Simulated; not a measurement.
# Si3Nb4Os4, a composed functional: a self-consistent calculation at fixed positions

Program: an electronic-structure code (development build), plane waves with its own PAW datasets. The cell is a crystal's, with a point defect. It was generated, and needn't be a real material.

## Input

Lengths are in Å, energies in eV and positions fractional. Keys for the starting density, mixing and convergence are left out.

```yaml
crystal:
  lattice:
    - [6.315426, 0.034476, -0.00113]
    - [0.02046, 3.61799, -0.039552]
    - [-0.001287, -0.075908, 7.034352]
  atoms:
    - { symbol: Si, position: [0.725046, 0.251751, 0.373661] }
    - { symbol: Si, position: [0.764334, 0.74897, 0.879422] }
    - { symbol: Si, position: [0.229743, 0.245416, 0.11883] }
    - { symbol: Nb, position: [0.978683, 0.242599, 0.673469] }
    - { symbol: Nb, position: [0.523308, 0.75379, 0.180311] }
    - { symbol: Nb, position: [0.474813, 0.265405, 0.829133] }
    - { symbol: Nb, position: [0.030215, 0.750328, 0.328692] }
    - { symbol: Os, position: [0.357605, 0.252339, 0.43411] }
    - { symbol: Os, position: [0.148668, 0.744755, 0.936146] }
    - { symbol: Os, position: [0.866282, 0.247861, 0.064575] }
    - { symbol: Os, position: [0.642318, 0.762153, 0.570268] }
kpoints:
  mp_grid: { grid: [3, 5, 3], shift: [0.0, 0.0, 0.0] }
magnetization:
  spin_polarized: false
scf:
  occupations: { method: methfessel_paxton, width: 0.0554 }
  lower_state_search: "off"
hamiltonian:
  pseudopotentials: { kind: paw }
  xc:
    exchange: { pbe: { weight: 1.0, kappa: 0.857, mu: 0.1333 } }
    correlation: pbe
basis:
  ecutwfc: 420
```

## Result

- Free energy: -64855.3824 eV per cell, -5895.9439 eV per atom (its zero depends on the PAW datasets)
- Energy extrapolated to zero smearing: -64855.3821 eV per cell
- Valence electrons: 128
- k-points at the start of the run: 23
- Spin: not polarised

Electrons near each atom are the smooth valence density's integral over a sphere (radii in Å: Si 1.40, Nb 1.40, Os 1.40). The spheres may overlap, only waves up to 11 Å⁻¹ are summed, and the values aren't ionic charges.

| Atom | Electrons |
|---|---|
| Si 1 | 4.68 |
| Si 2 | 4.69 |
| Si 3 | 4.87 |
| Nb 4 | 11.42 |
| Nb 5 | 11.66 |
| Nb 6 | 11.51 |
| Nb 7 | 11.51 |
| Os 8 | 15.14 |
| Os 9 | 15.39 |
| Os 10 | 15.57 |
| Os 11 | 15.37 |

Long-wave Fourier components of the smooth valence density, as its integral over the cell times exp(-iG·r), in electrons:

| h k l | d, Å | Re | Im |
|---|---|---|---|
| 0 0 1 | 7.033 | 2.32 | -2.18 |
| 1 0 0 | 6.315 | 0.26 | 1.42 |
| 1 0 -1 | 4.699 | 14.0 | -2.15 |
| 1 0 1 | 4.698 | 9.66 | -2.11 |
| 0 1 0 | 3.617 | 0.29 | -1.65 |
| 0 0 2 | 3.517 | 10.1 | 1.78 |
| 0 1 -1 | 3.245 | -8.52 | 0.92 |
| 0 1 1 | 3.189 | 6.17 | 0.24 |
| 2 0 0 | 3.158 | 15.4 | -0.70 |
| 1 1 0 | 3.154 | -0.79 | 0.46 |
| 1 -1 0 | 3.124 | 1.54 | 1.82 |
| 1 0 -2 | 3.073 | -20.3 | 0.37 |
| 1 0 2 | 3.072 | 22.4 | -1.61 |
| 1 1 -1 | 2.898 | 21.5 | -0.36 |

This state isn't known to be the ground state.
